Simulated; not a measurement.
# VF6Cs2Tl, r2SCAN: a self-consistent calculation at fixed positions

Program: an electronic-structure code (development build), plane waves with its own PAW datasets. The cell is a slab in vacuum. It was generated, and needn't be a real material.

## Input

Lengths are in Å, energies in eV and positions fractional. Keys for the starting density, mixing and convergence are left out.

```yaml
crystal:
  lattice:
    - [6.478554, 0.0, 0.0]
    - [3.11976, 5.636139, 0.0]
    - [0.0, 0.0, 21.32905637]
  atoms:
    - { symbol: V, position: [0.307043, 0.286687, 0.6014826] }
    - { symbol: F, position: [0.22742, 0.835114, 0.40028942] }
    - { symbol: F, position: [0.416718, 0.462896, 0.53524037] }
    - { symbol: F, position: [0.993616, 0.447247, 0.5504074] }
    - { symbol: F, position: [0.807503, 0.81166, 0.40267771] }
    - { symbol: F, position: [0.843373, 0.22816, 0.3985174] }
    - { symbol: F, position: [0.432021, 0.032263, 0.54663093] }
    - { symbol: Cs, position: [0.313426, 0.287129, 0.40593459] }
    - { symbol: Cs, position: [0.948462, 0.968479, 0.52692473] }
    - { symbol: Tl, position: [0.619046, 0.646652, 0.46619474] }
kpoints:
  mp_grid: { grid: [3, 3, 1], shift: [0.0, 0.0, 0.0] }
magnetization:
  spin_polarized: true
scf:
  occupations: { method: fermi_dirac }
hamiltonian:
  pseudopotentials: { kind: paw }
  xc: r2scan
efield:
  axis: 3
  dipole_correction: true
basis:
  ecutwfc: 500
```

## Result

- Free energy: -30608.8483 eV per cell, -3060.8848 eV per atom (its zero depends on the PAW datasets)
- Energy extrapolated to zero smearing: -30608.8220 eV per cell
- Valence electrons: 86
- k-points at the start of the run: 5
- Spin: collinear
- Total spin moment of the cell: about 4.0 μB

Electrons near each atom are the smooth valence density's integral over a sphere (radii in Å: V 1.40, F 0.96, Cs 1.40, Tl 1.40). The spheres may overlap, only waves up to 11 Å⁻¹ are summed, and the values aren't ionic charges. The spin moments are the program's own, from other spheres that don't overlap.

| Atom | Electrons | Spin moment, μB |
|---|---|---|
| V 1 | 12.05 | 1.93 |
| F 2 | 6.56 | 0.28 |
| F 3 | 6.68 | 0.01 |
| F 4 | 6.68 | 0.00 |
| F 5 | 6.60 | 0.19 |
| F 6 | 6.55 | 0.29 |
| F 7 | 6.73 | 0.01 |
| Cs 8 | 6.67 | 0.00 |
| Cs 9 | 6.67 | 0.00 |
| Tl 10 | 11.06 | 0.08 |

Long-wave Fourier components of the smooth valence density, as its integral over the cell times exp(-iG·r), in electrons:

| h k l | d, Å | Re | Im |
|---|---|---|---|
| 0 0 1 | 21.329 | -75.9 | -5.25 |
| 0 0 2 | 10.665 | 49.6 | 7.13 |
| 0 0 3 | 7.110 | -17.6 | -3.88 |
| 1 0 0 | 5.668 | -6.09 | -7.47 |
| 0 1 0 | 5.636 | -3.61 | -6.90 |
| 1 1 0 | 5.565 | -10.2 | 2.22 |
| 1 0 1 | 5.478 | 14.6 | 1.94 |
| 1 0 -1 | 5.478 | -2.45 | 8.93 |
| 0 1 1 | 5.449 | 12.8 | 0.70 |
| 0 1 -1 | 5.449 | -5.00 | 8.60 |
| 1 1 1 | 5.385 | 3.93 | -9.57 |
| 1 1 -1 | 5.385 | 13.3 | 7.82 |
| 0 0 4 | 5.332 | -8.95 | -3.71 |
| 1 0 2 | 5.005 | -20.3 | 4.71 |

This state isn't known to be the ground state.
